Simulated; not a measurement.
# SnSb, PBE: a self-consistent calculation at fixed positions

Program: an electronic-structure code (development build), plane waves with its own PAW datasets. The cell is a known structure type with other elements put in, then strained and with its atoms displaced. It was generated, and needn't be a real material.

## Input

Lengths are in Å, energies in eV and positions fractional. Keys for the starting density, mixing and convergence are left out.

```yaml
crystal:
  lattice:
    - [-0.071454, 2.964712, 2.970309]
    - [3.120872, -0.072757, 2.971611]
    - [3.091952, 2.937094, -0.043836]
  atoms:
    - { symbol: Sn, position: [0.008627, 0.04177, 0.982241] }
    - { symbol: Sb, position: [0.453586, 0.541296, 0.466734] }
kpoints:
  mp_grid: { grid: [5, 5, 5], shift: [0.5, 0.0, 0.5] }
magnetization:
  spin_polarized: false
scf:
  occupations: { method: fermi_dirac }
  lower_state_search: "off"
hamiltonian:
  pseudopotentials: { kind: paw }
  xc: pbe
basis:
  ecutwfc: 420
```

## Result

- Free energy: -12508.4907 eV per cell, -6254.2454 eV per atom (its zero depends on the PAW datasets)
- Energy extrapolated to zero smearing: -12508.4685 eV per cell
- Valence electrons: 29
- k-points at the start of the run: 63
- Spin: not polarised

Electrons near each atom are the smooth valence density's integral over a sphere (radii in Å: Sn 1.40, Sb 1.40). The spheres may overlap, only waves up to 11 Å⁻¹ are summed, and the values aren't ionic charges.

| Atom | Electrons |
|---|---|
| Sn 1 | 12.22 |
| Sb 2 | 13.14 |

Long-wave Fourier components of the smooth valence density, as its integral over the cell times exp(-iG·r), in electrons:

| h k l | d, Å | Re | Im |
|---|---|---|---|
| 0 1 0 | 3.548 | -0.80 | 0.19 |
| 1 0 0 | 3.543 | -0.41 | -3.39 |
| 0 0 1 | 3.504 | -0.65 | -1.05 |
| 1 1 1 | 3.436 | -0.70 | -4.19 |
| 0 1 1 | 3.141 | 17.5 | -1.73 |
| 1 1 0 | 2.992 | 16.5 | -2.23 |
| 1 0 1 | 2.986 | 15.8 | 4.71 |
| 1 -1 0 | 2.200 | 11.3 | 4.63 |
| 1 0 -1 | 2.182 | 12.2 | -0.44 |
| 1 2 1 | 2.151 | 11.5 | -2.71 |
| 0 1 -1 | 2.130 | 10.8 | -4.89 |
| 1 1 2 | 2.129 | 11.3 | 2.20 |
| 2 1 1 | 2.098 | 10.7 | 1.70 |
| 1 -1 -1 | 1.899 | -0.29 | -1.42 |

This state isn't known to be the ground state.
